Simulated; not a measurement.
# FeAsO4, a composed functional: a self-consistent calculation at fixed positions

Program: an electronic-structure code (development build), plane waves with its own PAW datasets. The cell is a known structure type with other elements put in, at an estimated volume. It was generated, and needn't be a real material.

## Input

Lengths are in Å, energies in eV and positions fractional. Keys for the starting density, mixing and convergence are left out.

```yaml
crystal:
  lattice:
    - [-2.403055, 2.403055, 3.256384]
    - [2.403055, -2.403055, 3.256384]
    - [2.403055, 2.403055, -3.256384]
  atoms:
    - { symbol: Fe, position: [0.0, 0.0, 0.0], spin: 4.0 }
    - { symbol: As, position: [0.25, 0.75, 0.5] }
    - { symbol: O, position: [0.389, 0.35, 0.503] }
    - { symbol: O, position: [0.65, 0.153, 0.039] }
    - { symbol: O, position: [0.847, 0.886, 0.497] }
    - { symbol: O, position: [0.114, 0.611, 0.961] }
kpoints:
  mp_grid: { grid: [5, 5, 5], shift: [0, 0, 0] }
magnetization:
  spin_polarized: true
scf:
  occupations: { method: fermi_dirac }
hamiltonian:
  pseudopotentials: { kind: paw }
  xc:
    exchange: hjs_pbesol
    correlation: pbesol
    exx: { coeff: 0.291, omega: 0.246 }
basis:
  ecutwfc: 420
```

## Result

- Free energy: -11530.4793 eV per cell, -1921.7466 eV per atom (its zero depends on the PAW datasets)
- Energy extrapolated to zero smearing: -11530.4791 eV per cell
- Valence electrons: 55
- k-points at the start of the run: 21
- Spin: collinear
- Total spin moment of the cell: about 5.0 μB

Electrons near each atom are the smooth valence density's integral over a sphere (radii in Å: Fe 1.40, As 1.40, O 0.95). The spheres may overlap, only waves up to 11 Å⁻¹ are summed, and the values aren't ionic charges. The spin moments are the program's own, from other spheres that don't overlap.

| Atom | Electrons | Spin moment, μB |
|---|---|---|
| Fe 1 | 16.26 | 3.80 |
| As 2 | 14.01 | 0.00 |
| O 3 | 5.55 | 0.18 |
| O 4 | 5.55 | 0.18 |
| O 5 | 5.55 | 0.18 |
| O 6 | 5.55 | 0.18 |

Long-wave Fourier components of the smooth valence density, as the integral over the cell of the density times exp(-iG·r), in electrons:

| h k l | d, Å | Re | Im |
|---|---|---|---|
| 1 0 -1 | 3.867 | 12.3 | 9.44 |
| 0 1 0 | 3.867 | 12.3 | 9.44 |
| 0 1 -1 | 3.867 | 12.3 | -9.44 |
| 1 0 0 | 3.867 | 12.3 | -9.44 |
| 0 0 1 | 3.398 | 1.21 | 0.00 |
| 1 -1 0 | 3.398 | 1.21 | 0.00 |
| 1 1 -1 | 3.256 | 2.96 | 0.00 |
| 1 -1 1 | 2.403 | 3.66 | 0.00 |
| 1 -1 -1 | 2.403 | 3.66 | 0.00 |
| 0 2 -1 | 2.351 | 17.9 | -14.2 |
| 1 1 -2 | 2.351 | 17.9 | 14.2 |
| 2 0 -1 | 2.351 | 17.9 | -14.2 |
| 1 1 0 | 2.351 | 17.9 | 14.2 |
| 0 1 1 | 2.041 | 6.54 | -8.37 |

This state isn't known to be the ground state. A hybrid can settle in a wrong state on a partly filled d or f shell, so these values are doubtful.
